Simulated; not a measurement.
# ErRh3B2, PBE: a self-consistent calculation at fixed positions

Program: an electronic-structure code (development build), plane waves with its own PAW datasets. The cell is strained, with displaced atoms. It was generated, and needn't be a real material.

## Input

Lengths are in Å, energies in eV and positions fractional. Keys for the starting density, mixing and convergence are left out.

```yaml
crystal:
  lattice:
    - [2.770176, 4.724013, -0.007681]
    - [2.721148, -4.695614, 0.005093]
    - [0.020886, 0.004377, -3.150379]
  atoms:
    - { symbol: Er, position: [0.01513, 0.025371, 0.947156] }
    - { symbol: Rh, position: [0.464084, 0.485108, 0.595517] }
    - { symbol: Rh, position: [0.508542, 0.997044, 0.49859] }
    - { symbol: Rh, position: [0.054334, 0.464603, 0.437637] }
    - { symbol: B, position: [0.276043, 0.661308, 0.992239] }
    - { symbol: B, position: [0.655762, 0.352768, 0.886296] }
kpoints:
  mp_grid: { grid: [4, 4, 6], shift: [0.5, 0.5, 0.0] }
magnetization:
  spin_polarized: false
scf:
  occupations: { method: fermi_dirac }
  lower_state_search: "off"
hamiltonian:
  pseudopotentials: { kind: paw }
  xc: pbe
basis:
  ecutwfc: 420
```

## Result

- Free energy: -31606.7684 eV per cell, -5267.7947 eV per atom (its zero depends on the PAW datasets)
- Energy extrapolated to zero smearing: -31606.4618 eV per cell
- Valence electrons: 79
- k-points at the start of the run: 48
- Spin: not polarised

Electrons near each atom are the smooth valence density's integral over a sphere (radii in Å: Er 1.40, Rh 1.40, B 1.15). The spheres may overlap, only waves up to 11 Å⁻¹ are summed, and the values aren't ionic charges.

| Atom | Electrons |
|---|---|
| Er 1 | 20.15 |
| Rh 2 | 17.02 |
| Rh 3 | 16.50 |
| Rh 4 | 17.06 |
| B 5 | 3.48 |
| B 6 | 3.20 |

Long-wave Fourier components of the smooth valence density, as its integral over the cell times exp(-iG·r), in electrons:

| h k l | d, Å | Re | Im |
|---|---|---|---|
| 1 0 0 | 4.765 | 2.06 | -9.18 |
| 0 1 0 | 4.723 | 1.91 | -6.91 |
| 1 -1 0 | 4.710 | 3.89 | 10.8 |
| 0 0 1 | 3.150 | -13.8 | 7.96 |
| 1 1 0 | 2.745 | 5.03 | 1.63 |
| 2 -1 0 | 2.738 | 10.0 | 3.81 |
| 1 -2 0 | 2.713 | 2.69 | -2.60 |
| 1 0 1 | 2.637 | 20.5 | -2.21 |
| 0 1 1 | 2.627 | 19.1 | 2.73 |
| 1 -1 1 | 2.622 | 22.2 | 6.96 |
| 1 0 -1 | 2.619 | 20.7 | 7.29 |
| 1 -1 -1 | 2.615 | 18.8 | -18.1 |
| 0 1 -1 | 2.615 | 17.1 | -1.13 |
| 2 0 0 | 2.383 | 33.4 | -5.50 |

This state isn't known to be the ground state.
